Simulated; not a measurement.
# ScCo4Sn, PBE with spin-orbit coupling: a self-consistent calculation at fixed positions

Program: an electronic-structure code (development build), plane waves with its own PAW datasets. The cell is a known structure type with other elements put in, at an estimated volume. It was generated, and needn't be a real material.

## Input

Lengths are in Å, energies in eV and positions fractional. Keys for the starting density, mixing and convergence are left out.

```yaml
crystal:
  lattice:
    - [0.0, 3.414359, 3.414359]
    - [3.414359, 0.0, 3.414359]
    - [3.414359, 3.414359, 0.0]
  atoms:
    - { symbol: Sc, position: [0.0, 0.0, 0.0] }
    - { symbol: Co, position: [0.623, 0.623, 0.623] }
    - { symbol: Co, position: [0.131, 0.623, 0.623] }
    - { symbol: Co, position: [0.623, 0.623, 0.131] }
    - { symbol: Co, position: [0.623, 0.131, 0.623] }
    - { symbol: Sn, position: [0.25, 0.25, 0.25] }
kpoints:
  mp_grid: { grid: [5, 5, 5], shift: [0.0, 0.0, 0.0] }
magnetization:
  noncollinear: true
  spin_orbit: true
scf:
  occupations: { method: fermi_dirac }
hamiltonian:
  pseudopotentials: { kind: paw_fr }
  xc: pbe
basis:
  ecutwfc: 420
```

## Result

- Free energy: -28668.9841 eV per cell, -4778.1640 eV per atom (its zero depends on the PAW datasets)
- Energy extrapolated to zero smearing: -28668.8229 eV per cell
- Valence electrons: 93
- k-points at the start of the run: 10
- Spin: spinor wavefunctions, with every site's spin moment under 0.01 μB

Electrons near each atom are the smooth valence density's integral over a sphere (radii in Å: Sc 1.40, Co 1.39, Sn 1.40). The spheres may overlap, only waves up to 11 Å⁻¹ are summed, and the values aren't ionic charges.

| Atom | Electrons |
|---|---|
| Sc 1 | 9.82 |
| Co 2 | 17.06 |
| Co 3 | 17.06 |
| Co 4 | 17.06 |
| Co 5 | 17.06 |
| Sn 6 | 12.46 |

Long-wave Fourier components of the smooth valence density, as its integral over the cell times exp(-iG·r), in electrons:

| h k l | d, Å | Re | Im |
|---|---|---|---|
| 0 0 1 | 3.943 | -13.0 | 9.39 |
| 0 1 0 | 3.943 | -13.0 | 9.39 |
| 1 0 0 | 3.943 | -13.0 | 9.39 |
| 1 1 1 | 3.943 | -13.0 | -9.39 |
| 0 1 1 | 3.414 | -0.63 | 0.00 |
| 1 0 1 | 3.414 | -0.63 | 0.00 |
| 1 1 0 | 3.414 | -0.63 | 0.00 |
| 1 2 1 | 2.414 | 11.7 | 0.00 |
| 2 1 1 | 2.414 | 11.7 | 0.00 |
| 0 1 -1 | 2.414 | 11.7 | 0.00 |
| 1 0 -1 | 2.414 | 11.7 | 0.00 |
| 1 1 2 | 2.414 | 11.7 | 0.00 |
| 1 -1 0 | 2.414 | 11.7 | 0.00 |
| 1 1 -1 | 2.059 | 17.9 | -19.4 |

A later search on this cell and these settings reached a state 27 meV per atom lower, so the state above isn't the ground state.
